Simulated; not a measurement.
# Br8Ta2, a composed functional: a self-consistent calculation at fixed positions

Program: an electronic-structure code (development build), plane waves with its own PAW datasets. The cell is a known structure type with other elements put in, at an estimated volume. It was generated, and needn't be a real material.

## Input

Lengths are in Å, energies in eV and positions fractional. Keys for the starting density, mixing and convergence are left out.

```yaml
crystal:
  lattice:
    - [0.0, 7.13051, 0.0]
    - [6.261166, -3.565255, 0.0]
    - [-0.57784, 3.565255, -6.417059]
  atoms:
    - { symbol: Br, position: [0.1871, 0.2105, 0.8363] }
    - { symbol: Br, position: [0.8129, 0.7895, 0.1637] }
    - { symbol: Br, position: [0.2871, 0.7597, 0.1855] }
    - { symbol: Br, position: [0.7129, 0.2403, 0.8145] }
    - { symbol: Br, position: [0.2792, 0.7443, 0.6983] }
    - { symbol: Br, position: [0.2332, 0.2557, 0.3017] }
    - { symbol: Br, position: [0.7208, 0.2557, 0.3017] }
    - { symbol: Br, position: [0.7668, 0.7443, 0.6983] }
    - { symbol: Ta, position: [0.27974, 0.0, 0.0] }
    - { symbol: Ta, position: [0.72026, 0.0, 0.0] }
kpoints:
  mp_grid: { grid: [3, 3, 3], shift: [0.0, 0.5, 0.0] }
magnetization:
  spin_polarized: false
scf:
  occupations: { method: fermi_dirac }
  lower_state_search: "off"
hamiltonian:
  pseudopotentials: { kind: paw }
  xc: { exchange: { slater: 0.27, rpbe: 0.73 }, correlation: lda }
basis:
  ecutwfc: 420
```

## Result

- Free energy: -42221.4451 eV per cell, -4222.1445 eV per atom (its zero depends on the PAW datasets)
- Energy extrapolated to zero smearing: -42221.4412 eV per cell
- Valence electrons: 82
- k-points at the start of the run: 10
- Spin: not polarised

Electrons near each atom are the smooth valence density's integral over a sphere (radii in Å: Br 1.40, Ta 1.40). The spheres may overlap, only waves up to 11 Å⁻¹ are summed, and the values aren't ionic charges.

| Atom | Electrons |
|---|---|
| Br 1 | 6.18 |
| Br 2 | 6.18 |
| Br 3 | 6.22 |
| Br 4 | 6.22 |
| Br 5 | 6.19 |
| Br 6 | 6.19 |
| Br 7 | 6.19 |
| Br 8 | 6.19 |
| Ta 9 | 11.24 |
| Ta 10 | 11.24 |

Long-wave Fourier components of the smooth valence density, as its integral over the cell times exp(-iG·r), in electrons:

| h k l | d, Å | Re | Im |
|---|---|---|---|
| 0 0 1 | 6.417 | 24.7 | 0.00 |
| 0 1 0 | 6.236 | 24.2 | 0.00 |
| 1 0 0 | 5.675 | -3.02 | 0.00 |
| 1 -1 1 | 5.675 | -3.02 | 0.00 |
| 1 -1 0 | 5.481 | -3.51 | 0.00 |
| 1 0 1 | 5.481 | -3.51 | 0.00 |
| 0 1 -1 | 4.687 | 22.0 | 0.00 |
| 0 1 1 | 4.284 | 17.6 | 0.00 |
| 1 0 -1 | 3.595 | -1.15 | 0.00 |
| 1 -1 2 | 3.595 | -1.15 | 0.00 |
| 2 -1 1 | 3.565 | -14.2 | 0.00 |
| 1 1 0 | 3.530 | -1.86 | 0.00 |
| 1 -2 1 | 3.530 | -1.86 | 0.00 |
| 1 -1 -1 | 3.448 | -1.70 | 0.00 |

This state isn't known to be the ground state.
